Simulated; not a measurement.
# Cd4P6Cl2Fe, r2SCAN: a self-consistent calculation at fixed positions

Program: an electronic-structure code (development build), plane waves with its own PAW datasets. The cell is a crystal's, with a point defect. It was generated, and needn't be a real material.

## Input

Lengths are in Å, energies in eV and positions fractional. Keys for the starting density, mixing and convergence are left out.

```yaml
crystal:
  lattice:
    - [4.088322, 4.591098, 0.003686]
    - [4.113151, -4.613165, -0.025947]
    - [1.38829, -0.02785, -7.501144]
  atoms:
    - { symbol: Cd, position: [0.125855, 0.879781, 0.033274] }
    - { symbol: Cd, position: [0.839349, 0.135887, 0.495165] }
    - { symbol: Cd, position: [0.643923, 0.309181, 0.908878] }
    - { symbol: Cd, position: [0.337137, 0.642331, 0.446997] }
    - { symbol: P, position: [0.212542, 0.112739, 0.656604] }
    - { symbol: P, position: [0.124633, 0.20063, 0.178547] }
    - { symbol: P, position: [0.052991, 0.462772, 0.986015] }
    - { symbol: P, position: [0.399789, 0.005495, 0.4764] }
    - { symbol: P, position: [0.420338, 0.369313, 0.150666] }
    - { symbol: P, position: [0.373948, 0.44538, 0.724352] }
    - { symbol: Cl, position: [0.630179, 0.875753, 0.890925] }
    - { symbol: Cl, position: [0.888617, 0.666473, 0.455096] }
    - { symbol: Fe, position: [0.773799, 0.660084, 0.14301] }
kpoints:
  mp_grid: { grid: [3, 3, 3], shift: [0.0, 0.5, 0.5] }
magnetization:
  spin_polarized: false
scf:
  occupations: { method: fermi_dirac }
  lower_state_search: "off"
hamiltonian:
  pseudopotentials: { kind: paw }
  xc: r2scan
basis:
  ecutwfc: 500
```

## Result

- Free energy: -44277.4374 eV per cell, -3405.9567 eV per atom (its zero depends on the PAW datasets)
- Energy extrapolated to zero smearing: -44277.3066 eV per cell
- Valence electrons: 140
- k-points at the start of the run: 14
- Spin: not polarised

Electrons near each atom are the smooth valence density's integral over a sphere (radii in Å: Cd 1.40, P 1.39, Cl 1.28, Fe 1.40). The spheres may overlap, only waves up to 11 Å⁻¹ are summed, and the values aren't ionic charges.

| Atom | Electrons |
|---|---|
| Cd 1 | 18.85 |
| Cd 2 | 18.58 |
| Cd 3 | 18.92 |
| Cd 4 | 18.91 |
| P 5 | 4.87 |
| P 6 | 5.11 |
| P 7 | 4.58 |
| P 8 | 4.96 |
| P 9 | 4.94 |
| P 10 | 4.56 |
| Cl 11 | 6.19 |
| Cl 12 | 6.19 |
| Fe 13 | 15.38 |

Long-wave Fourier components of the smooth valence density, as its integral over the cell times exp(-iG·r), in electrons:

| h k l | d, Å | Re | Im |
|---|---|---|---|
| 0 0 1 | 7.497 | 7.14 | -9.72 |
| 0 1 0 | 6.076 | -1.54 | 6.25 |
| 1 0 0 | 6.051 | 2.41 | 9.08 |
| 0 1 1 | 5.091 | 19.2 | 7.47 |
| 1 0 1 | 5.053 | -1.44 | -3.29 |
| 1 -1 0 | 4.602 | -0.78 | -8.69 |
| 1 0 -1 | 4.427 | 4.87 | 18.8 |
| 0 1 -1 | 4.421 | -21.8 | -3.07 |
| 1 1 0 | 4.030 | 34.8 | 3.95 |
| 1 -1 -1 | 3.933 | 11.0 | -38.5 |
| 1 -1 1 | 3.911 | 7.97 | -58.7 |
| 1 1 1 | 3.859 | -15.2 | 5.16 |
| 0 0 2 | 3.749 | 48.4 | 5.86 |
| 0 1 2 | 3.417 | 22.3 | -0.28 |

This state isn't known to be the ground state.
